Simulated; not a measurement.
# Zr6Al2Fe, r2SCAN: a self-consistent calculation at fixed positions

Program: an electronic-structure code (development build), plane waves with its own PAW datasets. The cell is strained, with displaced atoms. It was generated, and needn't be a real material.

## Input

Lengths are in Å, energies in eV and positions fractional. Keys for the starting density, mixing and convergence are left out.

```yaml
crystal:
  lattice:
    - [8.133327, 0.145386, 0.131454]
    - [-3.940756, 6.84551, -0.055101]
    - [0.055769, 0.005206, 3.490046]
  atoms:
    - { symbol: Zr, position: [0.265835, 0.015297, 0.480198] }
    - { symbol: Zr, position: [0.712911, 0.755709, 0.536476] }
    - { symbol: Zr, position: [0.008771, 0.269468, 0.412912] }
    - { symbol: Al, position: [0.370413, 0.706253, 0.585534] }
    - { symbol: Al, position: [0.687914, 0.323522, 0.555871] }
    - { symbol: Fe, position: [0.002151, 0.008931, 0.873424] }
    - { symbol: Zr, position: [0.585829, 0.003347, 0.997174] }
    - { symbol: Zr, position: [0.384536, 0.39588, 0.994919] }
    - { symbol: Zr, position: [0.018376, 0.59678, 0.012389] }
kpoints:
  mp_grid: { grid: [3, 3, 5], shift: [0.5, 0.0, 0.5] }
magnetization:
  spin_polarized: true
scf:
  occupations: { method: fermi_dirac }
hamiltonian:
  pseudopotentials: { kind: paw }
  xc: r2scan
basis:
  ecutwfc: 500
```

## Result

- Free energy: -30737.0152 eV per cell, -3415.2239 eV per atom (its zero depends on the PAW datasets)
- Energy extrapolated to zero smearing: -30736.8581 eV per cell
- Valence electrons: 94
- k-points at the start of the run: 23
- Spin: collinear
- Total spin moment of the cell: about 0.8 μB

Electrons near each atom are the smooth valence density's integral over a sphere (radii in Å: Zr 1.40, Al 1.40, Fe 1.40). The spheres may overlap, only waves up to 11 Å⁻¹ are summed, and the values aren't ionic charges. The spin moments are the program's own, from other spheres that don't overlap.

| Atom | Electrons | Spin moment, μB |
|---|---|---|
| Zr 1 | 10.02 | -0.18 |
| Zr 2 | 10.01 | -0.17 |
| Zr 3 | 10.05 | -0.21 |
| Al 4 | 2.32 | -0.01 |
| Al 5 | 2.10 | -0.01 |
| Fe 6 | 15.71 | 2.15 |
| Zr 7 | 10.06 | 0.01 |
| Zr 8 | 9.89 | 0.00 |
| Zr 9 | 9.86 | -0.03 |

Long-wave Fourier components of the smooth valence density, as its integral over the cell times exp(-iG·r), in electrons:

| h k l | d, Å | Re | Im |
|---|---|---|---|
| 1 0 0 | 7.119 | 13.1 | -3.31 |
| 0 1 0 | 6.915 | 16.4 | -2.22 |
| 1 -1 0 | 6.899 | 13.7 | 4.61 |
| 1 1 0 | 4.073 | -6.28 | -1.55 |
| 2 -1 0 | 4.063 | -5.08 | -0.16 |
| 1 -2 0 | 3.949 | 1.07 | -0.39 |
| 2 0 0 | 3.559 | 16.7 | -3.49 |
| 0 0 1 | 3.489 | 8.12 | 6.78 |
| 0 2 0 | 3.457 | 15.2 | -0.38 |
| 2 -2 0 | 3.449 | 18.0 | 4.55 |
| 1 0 1 | 3.170 | -0.40 | 2.53 |
| 1 -1 1 | 3.147 | 0.11 | 10.4 |
| 0 1 1 | 3.117 | -4.70 | 7.24 |
| 0 1 -1 | 3.112 | 3.16 | -9.24 |

This state isn't known to be the ground state.
